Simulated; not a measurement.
# Ir4Lu4Si4, r2SCAN: a self-consistent calculation at fixed positions

Program: an electronic-structure code (development build), plane waves with its own PAW datasets. The cell is strained, with displaced atoms. It was generated, and needn't be a real material.

## Input

Lengths are in Å, energies in eV and positions fractional. Keys for the starting density, mixing and convergence are left out.

```yaml
crystal:
  lattice:
    - [6.47596, -0.086978, -0.130813]
    - [-0.054086, 3.884571, 0.029302]
    - [-0.146298, 0.0527, 7.488424]
  atoms:
    - { symbol: Ir, position: [0.345799, 0.254955, 0.420499] }
    - { symbol: Ir, position: [0.165397, 0.759808, 0.924517] }
    - { symbol: Ir, position: [0.840138, 0.251756, 0.067077] }
    - { symbol: Ir, position: [0.649546, 0.774503, 0.575904] }
    - { symbol: Lu, position: [0.988536, 0.237395, 0.683548] }
    - { symbol: Lu, position: [0.50943, 0.753436, 0.178554] }
    - { symbol: Lu, position: [0.472985, 0.260025, 0.797096] }
    - { symbol: Lu, position: [0.999585, 0.728322, 0.309739] }
    - { symbol: Si, position: [0.205757, 0.247285, 0.12878] }
    - { symbol: Si, position: [0.319957, 0.764686, 0.616655] }
    - { symbol: Si, position: [0.679974, 0.261547, 0.396988] }
    - { symbol: Si, position: [0.804302, 0.749076, 0.897602] }
kpoints:
  mp_grid: { grid: [3, 5, 3], shift: [0.0, 0.5, 0.5] }
magnetization:
  spin_polarized: false
scf:
  occupations: { method: fermi_dirac }
  lower_state_search: "off"
hamiltonian:
  pseudopotentials: { kind: paw }
  xc: r2scan
basis:
  ecutwfc: 500
```

## Result

- Free energy: -109337.4374 eV per cell, -9111.4531 eV per atom (its zero depends on the PAW datasets)
- Energy extrapolated to zero smearing: -109337.3680 eV per cell
- Valence electrons: 184
- k-points at the start of the run: 23
- Spin: not polarised

Electrons near each atom are the smooth valence density's integral over a sphere (radii in Å: Ir 1.40, Lu 1.40, Si 1.40). The spheres may overlap, only waves up to 11 Å⁻¹ are summed, and the values aren't ionic charges.

| Atom | Electrons |
|---|---|
| Ir 1 | 16.59 |
| Ir 2 | 16.38 |
| Ir 3 | 16.43 |
| Ir 4 | 16.59 |
| Lu 5 | 23.12 |
| Lu 6 | 23.19 |
| Lu 7 | 23.28 |
| Lu 8 | 23.13 |
| Si 9 | 4.14 |
| Si 10 | 4.43 |
| Si 11 | 4.37 |
| Si 12 | 4.20 |

Long-wave Fourier components of the smooth valence density, as its integral over the cell times exp(-iG·r), in electrons:

| h k l | d, Å | Re | Im |
|---|---|---|---|
| 0 0 1 | 7.483 | -0.66 | 1.16 |
| 1 0 0 | 6.470 | -2.18 | -1.39 |
| 1 0 -1 | 4.993 | -4.32 | 0.32 |
| 1 0 1 | 4.802 | 0.66 | -2.13 |
| 0 1 0 | 3.883 | 0.28 | -0.28 |
| 0 0 2 | 3.742 | -25.8 | -4.50 |
| 0 1 1 | 3.466 | 43.6 | 7.14 |
| 0 1 -1 | 3.428 | -44.6 | -0.33 |
| 1 -1 0 | 3.370 | 1.28 | 1.81 |
| 1 0 -2 | 3.296 | -27.1 | -0.89 |
| 1 1 0 | 3.291 | -2.93 | 0.25 |
| 2 0 0 | 3.235 | 49.6 | 6.86 |
| 1 0 2 | 3.185 | 27.9 | 5.84 |
| 1 -1 -1 | 3.111 | -22.8 | -3.99 |

This state isn't known to be the ground state.
